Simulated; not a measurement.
# Pd2NdSi2, r2SCAN +U: a self-consistent calculation at fixed positions

Program: an electronic-structure code (development build), plane waves with its own PAW datasets. The cell matches entry 1538950 of the Crystallography Open Database, at 0.986 times its volume per atom.

## Input

Lengths are in Å, energies in eV and positions fractional. Keys for the starting density, mixing and convergence are left out.

```yaml
crystal:
  lattice:
    - [-2.09152395, 2.09152395, 4.92202318]
    - [2.09152395, -2.09152395, 4.92202318]
    - [2.09152395, 2.09152395, -4.92202318]
  atoms:
    - { symbol: Pd, position: [0.75, 0.25, 0.5], spin: 1.0 }
    - { symbol: Pd, position: [0.25, 0.75, 0.5], spin: 1.0 }
    - { symbol: Nd, position: [0.0, 0.0, 0.0], spin: 3.0 }
    - { symbol: Si, position: [0.375, 0.375, 0.0] }
    - { symbol: Si, position: [0.625, 0.625, 0.0] }
kpoints:
  mp_grid: { grid: [5, 5, 6], shift: [0.0, 0.0, 0.5] }
magnetization:
  spin_polarized: true
scf:
  occupations: { method: methfessel_paxton, width: 0.0149 }
hamiltonian:
  pseudopotentials: { kind: paw }
  xc: r2scan
  hubbard:
    projectors: all-electron-ortho-atomic
    sites:
      - { species: Nd, l: f, u_eff: 7.48 }
      - { species: Pd, l: d, u_eff: 1.36 }
basis:
  ecutwfc: 500
```

## Result

- Free energy: -22598.2767 eV per cell, -4519.6553 eV per atom (its zero depends on the PAW datasets)
- Energy extrapolated to zero smearing: -22598.2767 eV per cell
- Valence electrons: 58
- k-points at the start of the run: 45
- Spin: collinear
- Total spin moment of the cell: about 3.2 μB

Electrons near each atom are the smooth valence density's integral over a sphere (radii in Å: Pd 1.40, Nd 1.40, Si 1.40). The spheres may overlap, only waves up to 11 Å⁻¹ are summed, and the values aren't ionic charges. The spin moments are the program's own, from other spheres that don't overlap.

| Atom | Electrons | Spin moment, μB |
|---|---|---|
| Pd 1 | 17.68 | 0.01 |
| Pd 2 | 17.68 | 0.01 |
| Nd 3 | 11.43 | 3.06 |
| Si 4 | 3.71 | -0.01 |
| Si 5 | 3.71 | -0.01 |

Long-wave Fourier components of the smooth valence density, as its integral over the cell times exp(-iG·r), in electrons:

| h k l | d, Å | Re | Im |
|---|---|---|---|
| 1 1 -1 | 4.922 | -20.2 | 0.00 |
| 0 1 0 | 3.850 | 5.79 | 0.00 |
| 0 1 -1 | 3.850 | 5.79 | 0.00 |
| 1 0 0 | 3.850 | 5.79 | 0.00 |
| 1 0 -1 | 3.850 | 5.79 | 0.00 |
| 0 0 1 | 2.958 | -14.8 | 0.00 |
| 1 -1 0 | 2.958 | -14.8 | 0.00 |
| 1 2 -2 | 2.582 | 6.05 | 0.00 |
| 1 2 -1 | 2.582 | 6.05 | 0.00 |
| 2 1 -2 | 2.582 | 6.05 | 0.00 |
| 2 1 -1 | 2.582 | 6.05 | 0.00 |
| 0 2 -1 | 2.535 | 25.1 | 0.00 |
| 1 1 0 | 2.535 | 25.1 | 0.00 |
| 1 1 -2 | 2.535 | 25.1 | 0.00 |

This state isn't known to be the ground state. An open f shell has many self-consistent states, and a run often ends in a higher one.
